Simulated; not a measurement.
# MnO2H2, PBE: a self-consistent calculation at fixed positions

Program: an electronic-structure code (development build), plane waves with its own PAW datasets. The cell is strained, with displaced atoms. It was generated, and needn't be a real material.

## Input

Lengths are in Å, energies in eV and positions fractional. Keys for the starting density, mixing and convergence are left out.

```yaml
crystal:
  lattice:
    - [1.600006, 2.753731, 0.078562]
    - [-1.546762, 2.722991, 0.016809]
    - [0.085124, 0.075902, 4.328599]
  atoms:
    - { symbol: Mn, position: [0.98771, 0.009389, 0.998259] }
    - { symbol: O, position: [0.328775, 0.328693, 0.224315] }
    - { symbol: O, position: [0.665279, 0.662834, 0.77325] }
    - { symbol: H, position: [0.322504, 0.344823, 0.446614] }
    - { symbol: H, position: [0.661353, 0.669724, 0.553334] }
kpoints:
  mp_grid: { grid: [7, 7, 4], shift: [0.5, 0.5, 0.0] }
magnetization:
  spin_polarized: false
scf:
  occupations: { method: fermi_dirac }
  lower_state_search: "off"
hamiltonian:
  pseudopotentials: { kind: paw }
  xc: pbe
basis:
  ecutwfc: 420
```

## Result

- Free energy: -5064.1893 eV per cell, -1012.8379 eV per atom (its zero depends on the PAW datasets)
- Energy extrapolated to zero smearing: -5064.0920 eV per cell
- Valence electrons: 29
- k-points at the start of the run: 99
- Spin: not polarised

Electrons near each atom are the smooth valence density's integral over a sphere (radii in Å: Mn 1.40, O 0.95, H 0.66). The spheres may overlap, only waves up to 11 Å⁻¹ are summed, and the values aren't ionic charges.

| Atom | Electrons |
|---|---|
| Mn 1 | 14.86 |
| O 2 | 5.88 |
| O 3 | 5.89 |
| H 4 | 1.07 |
| H 5 | 1.10 |

Long-wave Fourier components of the smooth valence density, as its integral over the cell times exp(-iG·r), in electrons:

| h k l | d, Å | Re | Im |
|---|---|---|---|
| 0 0 1 | 4.324 | 12.6 | 0.15 |
| 1 0 0 | 2.749 | 5.29 | 0.67 |
| 1 1 0 | 2.737 | 5.14 | -0.02 |
| 0 1 0 | 2.705 | 5.17 | -0.67 |
| 1 0 1 | 2.375 | 2.01 | 0.61 |
| 1 1 1 | 2.349 | 15.0 | 0.56 |
| 0 1 -1 | 2.310 | 14.9 | -0.53 |
| 1 1 -1 | 2.277 | 2.10 | -0.18 |
| 0 1 1 | 2.277 | 2.07 | -0.65 |
| 1 0 -1 | 2.268 | 14.6 | 0.65 |
| 0 0 2 | 2.162 | 2.16 | 0.08 |
| 1 0 2 | 1.743 | 7.63 | 0.68 |
| 1 1 2 | 1.726 | 9.35 | 0.47 |
| 0 1 -2 | 1.703 | 9.10 | -0.44 |

This state isn't known to be the ground state.
